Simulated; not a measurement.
# O8GeH2Rb, PBE: a self-consistent calculation at fixed positions

Program: an electronic-structure code (development build), plane waves with its own PAW datasets. The cell is a known structure type with other elements put in, then strained and with its atoms displaced. It was generated, and needn't be a real material.

## Input

Lengths are in Å, energies in eV and positions fractional. Keys for the starting density, mixing and convergence are left out.

```yaml
crystal:
  lattice:
    - [5.449784, 0.095848, 0.045937]
    - [-2.641885, 4.690332, 0.051359]
    - [0.059765, 0.111662, 7.10288]
  atoms:
    - { symbol: O, position: [0.322872, 0.66192, 0.49974] }
    - { symbol: O, position: [0.663325, 0.333296, 0.513485] }
    - { symbol: Ge, position: [0.013483, 0.009932, 0.999125] }
    - { symbol: H, position: [0.335381, 0.656647, 0.254875] }
    - { symbol: H, position: [0.6683, 0.325277, 0.757305] }
    - { symbol: O, position: [0.170205, 0.835946, 0.18915] }
    - { symbol: O, position: [0.170091, 0.337343, 0.189698] }
    - { symbol: O, position: [0.674193, 0.827666, 0.200408] }
    - { symbol: O, position: [0.854129, 0.173882, 0.801888] }
    - { symbol: O, position: [0.300449, 0.158544, 0.799294] }
    - { symbol: O, position: [0.832043, 0.666336, 0.825028] }
    - { symbol: Rb, position: [0.009423, 0.024801, 0.499314] }
kpoints:
  mp_grid: { grid: [4, 4, 3], shift: [0.0, 0.5, 0.0] }
magnetization:
  spin_polarized: false
scf:
  occupations: { method: fermi_dirac }
  lower_state_search: "off"
hamiltonian:
  pseudopotentials: { kind: paw }
  xc: pbe
basis:
  ecutwfc: 420
```

## Result

- Free energy: -12104.6208 eV per cell, -1008.7184 eV per atom (its zero depends on the PAW datasets)
- Energy extrapolated to zero smearing: -12104.1977 eV per cell
- Valence electrons: 73
- k-points at the start of the run: 24
- Spin: not polarised

Electrons near each atom are the smooth valence density's integral over a sphere (radii in Å: O 0.95, Ge 1.40, H 0.66, Rb 1.40). The spheres may overlap, only waves up to 11 Å⁻¹ are summed, and the values aren't ionic charges.

| Atom | Electrons |
|---|---|
| O 1 | 5.13 |
| O 2 | 5.13 |
| Ge 3 | 13.14 |
| H 4 | 0.40 |
| H 5 | 0.38 |
| O 6 | 5.31 |
| O 7 | 5.32 |
| O 8 | 5.28 |
| O 9 | 5.33 |
| O 10 | 5.34 |
| O 11 | 5.29 |
| Rb 12 | 7.54 |

Long-wave Fourier components of the smooth valence density, as its integral over the cell times exp(-iG·r), in electrons:

| h k l | d, Å | Re | Im |
|---|---|---|---|
| 0 0 1 | 7.100 | 5.84 | 0.41 |
| 1 0 0 | 4.794 | 18.9 | -2.38 |
| 0 1 0 | 4.734 | 16.7 | -1.69 |
| 1 -1 0 | 4.652 | 18.3 | 0.72 |
| 1 0 1 | 4.029 | 4.16 | 0.72 |
| 0 1 1 | 3.996 | 21.3 | 1.11 |
| 1 0 -1 | 3.919 | 20.8 | -1.55 |
| 1 -1 -1 | 3.894 | 3.88 | -1.45 |
| 1 -1 1 | 3.888 | 20.8 | -0.79 |
| 0 1 -1 | 3.884 | 1.50 | 0.60 |
| 0 0 2 | 3.550 | 2.33 | -0.38 |
| 1 0 2 | 2.894 | 1.16 | 0.80 |
| 0 1 2 | 2.883 | 8.58 | -0.34 |
| 1 -1 -2 | 2.824 | 1.58 | -2.21 |

This state isn't known to be the ground state.
